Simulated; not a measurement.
# BeK4As2, a composed functional: a self-consistent calculation at fixed positions

Program: an electronic-structure code (development build), plane waves with its own PAW datasets. The cell is strained, with displaced atoms. It was generated, and needn't be a real material.

## Input

Lengths are in Å, energies in eV and positions fractional. Keys for the starting density, mixing and convergence are left out.

```yaml
crystal:
  lattice:
    - [2.928926, 5.013135, -0.021665]
    - [-2.932168, 5.015007, -0.013138]
    - [-0.011828, -3.37313, 8.783585]
  atoms:
    - { symbol: Be, position: [0.998403, 0.014936, 0.997975] }
    - { symbol: K, position: [0.411762, 0.363111, 0.132164] }
    - { symbol: K, position: [0.639172, 0.60486, 0.859301] }
    - { symbol: As, position: [0.077355, 0.091587, 0.248062] }
    - { symbol: As, position: [0.917685, 0.919838, 0.743709] }
    - { symbol: K, position: [0.203447, 0.196323, 0.62859] }
    - { symbol: K, position: [0.809318, 0.760626, 0.374296] }
kpoints:
  mp_grid: { grid: [3, 3, 1], shift: [0, 0, 0] }
magnetization:
  spin_polarized: false
scf:
  occupations: { method: cold, width: 0.0113 }
hamiltonian:
  pseudopotentials: { kind: paw }
  xc: { preset: r2scan0, exx: 0.169 }
basis:
  ecutwfc: 500
```

## Result

The hybrid ran on the mesh above. Its free energy and density were then corrected to a 4×4×2 mesh, by adding the change that an r2SCAN run showed between the two meshes.

- Free energy: -15994.6631 eV per cell, -2284.9519 eV per atom (its zero depends on the PAW datasets)
- Valence electrons: 68
- k-points at the start of the run: 5
- Spin: not polarised

Electrons near each atom are the smooth valence density's integral over a sphere (radii in Å: Be 1.31, K 1.40, As 1.40). The spheres may overlap, only waves up to 11 Å⁻¹ are summed, and the values aren't ionic charges.

| Atom | Electrons |
|---|---|
| Be 1 | 1.70 |
| K 2 | 7.82 |
| K 3 | 7.82 |
| As 4 | 14.03 |
| As 5 | 14.03 |
| K 6 | 7.82 |
| K 7 | 7.83 |

Long-wave Fourier components of the smooth valence density, as its integral over the cell times exp(-iG·r), in electrons:

| h k l | d, Å | Re | Im |
|---|---|---|---|
| 0 0 1 | 8.772 | 0.62 | 0.40 |
| 0 1 0 | 4.970 | 16.4 | -1.56 |
| 1 0 0 | 4.962 | 18.3 | 1.86 |
| 1 1 -1 | 4.932 | 17.3 | -0.01 |
| 1 0 -1 | 4.731 | 0.96 | 0.26 |
| 0 1 -1 | 4.726 | 3.35 | -2.49 |
| 1 1 0 | 4.675 | 3.79 | -1.51 |
| 0 0 2 | 4.386 | -26.3 | -1.38 |
| 0 1 1 | 4.010 | -17.0 | -0.61 |
| 1 1 -2 | 4.001 | -17.5 | 2.97 |
| 1 0 1 | 3.999 | -17.5 | 0.88 |
| 1 0 -2 | 3.658 | 0.21 | -1.39 |
| 0 1 -2 | 3.650 | 1.52 | 3.82 |
| 1 1 1 | 3.618 | 1.81 | 0.50 |

This state isn't known to be the ground state.
